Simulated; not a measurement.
# Fe2W4O8, r2SCAN: a self-consistent calculation at fixed positions

Program: an electronic-structure code (development build), plane waves with its own PAW datasets. The cell is a known structure type with other elements put in, then strained and with its atoms displaced. It was generated, and needn't be a real material.

## Input

Lengths are in Å, energies in eV and positions fractional. Keys for the starting density, mixing and convergence are left out.

```yaml
crystal:
  lattice:
    - [-0.01922, 4.250885, 4.269016]
    - [4.19683, -0.00868, 4.258476]
    - [4.207819, 4.251334, -0.019669]
  atoms:
    - { symbol: Fe, position: [0.992406, 0.974182, 0.024636] }
    - { symbol: Fe, position: [0.23102, 0.259552, 0.254727] }
    - { symbol: W, position: [0.646977, 0.612432, 0.640793] }
    - { symbol: W, position: [0.136238, 0.621444, 0.629942] }
    - { symbol: W, position: [0.600242, 0.650498, 0.127653] }
    - { symbol: W, position: [0.63089, 0.115202, 0.647229] }
    - { symbol: O, position: [0.395404, 0.40819, 0.364] }
    - { symbol: O, position: [0.387795, 0.864319, 0.879192] }
    - { symbol: O, position: [0.388412, 0.397158, 0.826281] }
    - { symbol: O, position: [0.826747, 0.442481, 0.863764] }
    - { symbol: O, position: [0.808937, 0.392031, 0.373546] }
    - { symbol: O, position: [0.868755, 0.876498, 0.863532] }
    - { symbol: O, position: [0.371364, 0.871106, 0.382063] }
    - { symbol: O, position: [0.868637, 0.865542, 0.410477] }
kpoints:
  mp_grid: { grid: [4, 4, 4], shift: [0.0, 0.0, 0.0] }
magnetization:
  spin_polarized: false
scf:
  occupations: { method: fermi_dirac, width: 0.1129 }
  lower_state_search: "off"
hamiltonian:
  pseudopotentials: { kind: paw }
  xc: r2scan
basis:
  ecutwfc: 500
```

## Result

- Free energy: -55098.7983 eV per cell, -3935.6285 eV per atom (its zero depends on the PAW datasets)
- Energy extrapolated to zero smearing: -55098.5460 eV per cell
- Valence electrons: 136
- k-points at the start of the run: 36
- Spin: not polarised

Electrons near each atom are the smooth valence density's integral over a sphere (radii in Å: Fe 1.40, W 1.40, O 0.95). The spheres may overlap, only waves up to 11 Å⁻¹ are summed, and the values aren't ionic charges.

| Atom | Electrons |
|---|---|
| Fe 1 | 16.07 |
| Fe 2 | 15.74 |
| W 3 | 13.48 |
| W 4 | 13.12 |
| W 5 | 13.46 |
| W 6 | 13.19 |
| O 7 | 5.88 |
| O 8 | 5.87 |
| O 9 | 5.95 |
| O 10 | 6.04 |
| O 11 | 5.91 |
| O 12 | 5.92 |
| O 13 | 5.84 |
| O 14 | 5.88 |

Long-wave Fourier components of the smooth valence density, as its integral over the cell times exp(-iG·r), in electrons:

| h k l | d, Å | Re | Im |
|---|---|---|---|
| 0 0 1 | 4.916 | -2.13 | 3.01 |
| 1 0 0 | 4.915 | -4.19 | 4.87 |
| 0 1 0 | 4.899 | -4.47 | 8.52 |
| 1 1 1 | 4.885 | -5.68 | -3.74 |
| 1 1 0 | 4.274 | 2.59 | 1.89 |
| 1 0 1 | 4.255 | -4.74 | -2.03 |
| 0 1 1 | 4.212 | 1.09 | 1.52 |
| 0 1 -1 | 3.019 | 23.4 | 5.30 |
| 2 1 1 | 3.012 | 24.5 | 5.51 |
| 1 0 -1 | 3.010 | 23.3 | 2.86 |
| 1 -1 0 | 2.996 | 23.8 | -0.97 |
| 1 1 2 | 2.991 | 23.3 | -0.67 |
| 1 2 1 | 2.989 | 23.3 | 5.44 |
| 1 1 -1 | 2.579 | 19.4 | -14.6 |

This state isn't known to be the ground state.
